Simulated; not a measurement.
# La2GeMgO6, PBE: a self-consistent calculation at fixed positions

Program: an electronic-structure code (development build), plane waves with its own PAW datasets. The cell matches entry 7117794 of the Crystallography Open Database, at 1.027 times its volume per atom.

## Input

Lengths are in Å, energies in eV and positions fractional. Keys for the starting density, mixing and convergence are left out.

```yaml
crystal:
  lattice:
    - [2.780892, 1.605547, 4.482893]
    - [-2.780892, 1.605547, 4.482893]
    - [0.0, -3.211094, 4.482893]
  atoms:
    - { symbol: La, position: [0.752, 0.752, 0.752] }
    - { symbol: Ge, position: [0.503, 0.503, 0.503] }
    - { symbol: Mg, position: [0.0, 0.0, 0.0] }
    - { symbol: O, position: [0.69, 0.255, 0.789] }
    - { symbol: O, position: [0.789, 0.69, 0.255] }
    - { symbol: O, position: [0.255, 0.789, 0.69] }
    - { symbol: O, position: [0.208, 0.324, 0.735] }
    - { symbol: O, position: [0.735, 0.208, 0.324] }
    - { symbol: O, position: [0.324, 0.735, 0.208] }
    - { symbol: La, position: [0.248, 0.248, 0.248] }
kpoints:
  mp_grid: { grid: [4, 4, 4], shift: [0.0, 0.0, 0.0] }
magnetization:
  spin_polarized: false
scf:
  occupations: { method: fermi_dirac }
  lower_state_search: "off"
hamiltonian:
  pseudopotentials: { kind: paw }
  xc: pbe
basis:
  ecutwfc: 420
```

## Result

- Free energy: -22136.6882 eV per cell, -2213.6688 eV per atom (its zero depends on the PAW datasets)
- Energy extrapolated to zero smearing: -22136.6882 eV per cell
- Valence electrons: 82
- k-points at the start of the run: 14
- Spin: not polarised

Electrons near each atom are the smooth valence density's integral over a sphere (radii in Å: La 1.40, Ge 1.40, Mg 1.40, O 0.95). The spheres may overlap, only waves up to 11 Å⁻¹ are summed, and the values aren't ionic charges.

| Atom | Electrons |
|---|---|
| La 1 | 8.17 |
| Ge 2 | 14.78 |
| Mg 3 | 9.72 |
| O 4 | 5.75 |
| O 5 | 5.75 |
| O 6 | 5.75 |
| O 7 | 5.74 |
| O 8 | 5.74 |
| O 9 | 5.74 |
| La 10 | 8.13 |

Long-wave Fourier components of the smooth valence density, as its integral over the cell times exp(-iG·r), in electrons:

| h k l | d, Å | Re | Im |
|---|---|---|---|
| 0 1 0 | 4.535 | -5.30 | 0.42 |
| 1 0 0 | 4.535 | -5.30 | 0.42 |
| 0 0 1 | 4.535 | -5.30 | 0.42 |
| 1 1 1 | 4.483 | -6.91 | 0.62 |
| 1 1 0 | 3.916 | 16.4 | 0.23 |
| 0 1 1 | 3.916 | 16.4 | 0.23 |
| 1 0 1 | 3.916 | 16.4 | 0.23 |
| 0 1 -1 | 2.781 | 13.6 | 0.75 |
| 1 0 -1 | 2.781 | 13.6 | -0.75 |
| 1 -1 0 | 2.781 | 13.6 | 0.75 |
| 1 2 1 | 2.757 | 15.5 | -0.14 |
| 2 1 1 | 2.757 | 15.5 | -0.14 |
| 1 1 2 | 2.757 | 15.5 | -0.14 |
| 1 1 -1 | 2.371 | -0.86 | -0.48 |

This state isn't known to be the ground state.
